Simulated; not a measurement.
# La2Al4, r2SCAN: a self-consistent calculation at fixed positions

Program: an electronic-structure code (development build), plane waves with its own PAW datasets. The cell is a known structure type with other elements put in, then strained and with its atoms displaced. It was generated, and needn't be a real material.

## Input

Lengths are in Å, energies in eV and positions fractional. Keys for the starting density, mixing and convergence are left out.

```yaml
crystal:
  lattice:
    - [-0.001728, 4.182027, -0.008905]
    - [4.198329, -0.001728, 0.005161]
    - [2.089475, 2.105375, -7.155128]
  atoms:
    - { symbol: La, position: [0.97111, 0.022715, 0.005975] }
    - { symbol: La, position: [0.746032, 0.189248, 0.538262] }
    - { symbol: Al, position: [0.420735, 0.451317, 0.154548] }
    - { symbol: Al, position: [0.157342, 0.774055, 0.679675] }
    - { symbol: Al, position: [0.623831, 0.574718, 0.812888] }
    - { symbol: Al, position: [0.3524, 0.840575, 0.335358] }
kpoints:
  mp_grid: { grid: [5, 5, 3], shift: [0.0, 0.5, 0.5] }
magnetization:
  spin_polarized: false
scf:
  occupations: { method: fermi_dirac }
  lower_state_search: "off"
hamiltonian:
  pseudopotentials: { kind: paw }
  xc: r2scan
basis:
  ecutwfc: 500
```

## Result

- Free energy: -14690.9407 eV per cell, -2448.4901 eV per atom (its zero depends on the PAW datasets)
- Energy extrapolated to zero smearing: -14690.8641 eV per cell
- Valence electrons: 34
- k-points at the start of the run: 38
- Spin: not polarised

Electrons near each atom are the smooth valence density's integral over a sphere (radii in Å: La 1.40, Al 1.40). The spheres may overlap, only waves up to 11 Å⁻¹ are summed, and the values aren't ionic charges.

| Atom | Electrons |
|---|---|
| La 1 | 8.34 |
| La 2 | 8.43 |
| Al 3 | 2.35 |
| Al 4 | 2.66 |
| Al 5 | 2.61 |
| Al 6 | 2.33 |

Long-wave Fourier components of the smooth valence density, as its integral over the cell times exp(-iG·r), in electrons:

| h k l | d, Å | Re | Im |
|---|---|---|---|
| 0 0 1 | 7.153 | 0.28 | 2.17 |
| 0 1 0 | 4.031 | 6.86 | -3.91 |
| 0 1 1 | 4.026 | 2.43 | 3.41 |
| 1 0 1 | 4.019 | 2.53 | -2.67 |
| 1 0 0 | 4.009 | 3.70 | 5.41 |
| 0 0 2 | 3.577 | 7.64 | -2.96 |
| 0 1 -1 | 3.155 | 1.52 | 2.65 |
| 1 0 2 | 3.151 | 6.04 | 4.25 |
| 0 1 2 | 3.147 | 3.82 | -5.74 |
| 1 0 -1 | 3.138 | 5.44 | -3.40 |
| 1 -1 0 | 2.964 | 0.17 | 2.12 |
| 1 1 1 | 2.962 | 0.18 | -0.32 |
| 1 -1 1 | 2.743 | 6.91 | -0.69 |
| 1 1 2 | 2.738 | 7.04 | -0.45 |

This state isn't known to be the ground state.
